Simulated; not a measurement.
# Au2Rb2Se2, r2SCAN: a self-consistent calculation at fixed positions

Program: an electronic-structure code (development build), plane waves with its own PAW datasets. The cell is strained, with displaced atoms. It was generated, and needn't be a real material.

## Input

Lengths are in Å, energies in eV and positions fractional. Keys for the starting density, mixing and convergence are left out.

```yaml
crystal:
  lattice:
    - [3.569111, 4.173874, 0.018274]
    - [3.318118, -3.969574, -0.032413]
    - [0.01406, -0.041027, -6.747126]
  atoms:
    - { symbol: Au, position: [0.998762, 0.980331, 0.94987] }
    - { symbol: Au, position: [0.012247, 0.003433, 0.515309] }
    - { symbol: Rb, position: [0.384779, 0.646601, 0.762806] }
    - { symbol: Rb, position: [0.60262, 0.349091, 0.255009] }
    - { symbol: Se, position: [0.799279, 0.196137, 0.731665] }
    - { symbol: Se, position: [0.189791, 0.798565, 0.25496] }
kpoints:
  mp_grid: { grid: [4, 4, 3], shift: [0.0, 0.0, 0.5] }
magnetization:
  spin_polarized: false
scf:
  occupations: { method: fermi_dirac }
  lower_state_search: "off"
hamiltonian:
  pseudopotentials: { kind: paw }
  xc: r2scan
basis:
  ecutwfc: 500
```

## Result

- Free energy: -43843.4336 eV per cell, -7307.2389 eV per atom (its zero depends on the PAW datasets)
- Energy extrapolated to zero smearing: -43843.4336 eV per cell
- Valence electrons: 88
- k-points at the start of the run: 26
- Spin: not polarised

Electrons near each atom are the smooth valence density's integral over a sphere (radii in Å: Au 1.40, Rb 1.40, Se 1.40). The spheres may overlap, only waves up to 11 Å⁻¹ are summed, and the values aren't ionic charges.

| Atom | Electrons |
|---|---|
| Au 1 | 18.06 |
| Au 2 | 18.14 |
| Rb 3 | 7.48 |
| Rb 4 | 7.46 |
| Se 5 | 15.61 |
| Se 6 | 15.20 |

Long-wave Fourier components of the smooth valence density, as the integral over the cell of the density times exp(-iG·r), in electrons:

| h k l | d, Å | Re | Im |
|---|---|---|---|
| 0 0 1 | 6.747 | -2.56 | 6.80 |
| 1 0 0 | 5.415 | 31.5 | -1.24 |
| 0 1 0 | 5.101 | 32.8 | 1.69 |
| 1 0 -1 | 4.233 | 15.7 | -5.64 |
| 1 0 1 | 4.214 | -18.5 | 5.18 |
| 0 1 1 | 4.091 | 13.2 | 9.66 |
| 1 -1 0 | 4.066 | 7.89 | -2.84 |
| 0 1 -1 | 4.047 | -16.2 | -2.57 |
| 1 -1 -1 | 3.502 | 24.7 | -5.64 |
| 1 -1 1 | 3.463 | -23.1 | 4.08 |
| 1 1 0 | 3.439 | 58.6 | 2.11 |
| 0 0 2 | 3.373 | -9.70 | 4.26 |
| 1 1 1 | 3.070 | 0.25 | 7.34 |
| 1 1 -1 | 3.058 | -4.14 | -2.40 |

This state isn't known to be the ground state.
